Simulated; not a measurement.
# Tm2SO2, r2SCAN: a self-consistent calculation at fixed positions

Program: an electronic-structure code (development build), plane waves with its own PAW datasets. The cell matches entry 8104155 of the Crystallography Open Database, at 0.967 times its volume per atom.

## Input

Lengths are in Å, energies in eV and positions fractional. Keys for the starting density, mixing and convergence are left out.

```yaml
crystal:
  lattice:
    - [3.70163713, 0.0, 0.0]
    - [-1.85081856, 3.20570874, 0.0]
    - [0.0, 0.0, 6.4509161]
  atoms:
    - { symbol: Tm, position: [0.3333, 0.6667, 0.2818] }
    - { symbol: Tm, position: [0.6667, 0.3333, 0.7182] }
    - { symbol: S, position: [0.0, 0.0, 0.0] }
    - { symbol: O, position: [0.3333, 0.6667, 0.629] }
    - { symbol: O, position: [0.6667, 0.3333, 0.371] }
kpoints:
  mp_grid: { grid: [6, 6, 3], shift: [0.0, 0.0, 0.5] }
magnetization:
  spin_polarized: false
scf:
  occupations: { method: fermi_dirac }
  lower_state_search: standard
hamiltonian:
  pseudopotentials: { kind: paw }
  xc: r2scan
basis:
  ecutwfc: 500
```

## Result

- Free energy: -27896.7167 eV per cell, -5579.3433 eV per atom (its zero depends on the PAW datasets)
- Energy extrapolated to zero smearing: -27896.4191 eV per cell
- Valence electrons: 64
- k-points at the start of the run: 34
- Spin: not polarised

Electrons near each atom are the smooth valence density's integral over a sphere (radii in Å: Tm 1.40, S 1.32, O 0.95). The spheres may overlap, only waves up to 11 Å⁻¹ are summed, and the values aren't ionic charges.

| Atom | Electrons |
|---|---|
| Tm 1 | 21.00 |
| Tm 2 | 21.00 |
| S 3 | 5.44 |
| O 4 | 5.79 |
| O 5 | 5.79 |

Long-wave Fourier components of the smooth valence density, as its integral over the cell times exp(-iG·r), in electrons:

| h k l | d, Å | Re | Im |
|---|---|---|---|
| 0 0 1 | 6.451 | -11.0 | 0.00 |
| 0 0 2 | 3.225 | -27.6 | 0.00 |
| 1 -1 0 | 3.206 | -18.1 | 0.00 |
| 1 0 0 | 3.206 | -18.1 | 0.00 |
| 0 1 0 | 3.206 | -18.1 | 0.00 |
| 1 -1 1 | 2.871 | 29.0 | 0.00 |
| 1 -1 -1 | 2.871 | -11.8 | 0.00 |
| 1 0 1 | 2.871 | -11.8 | 0.00 |
| 1 0 -1 | 2.871 | 29.0 | 0.00 |
| 0 1 1 | 2.871 | 29.0 | 0.00 |
| 0 1 -1 | 2.871 | -11.8 | 0.00 |
| 1 -1 2 | 2.274 | 11.0 | 0.00 |
| 1 -1 -2 | 2.274 | 16.0 | 0.00 |
| 1 0 2 | 2.274 | 16.0 | 0.00 |

This state isn't known to be the ground state.
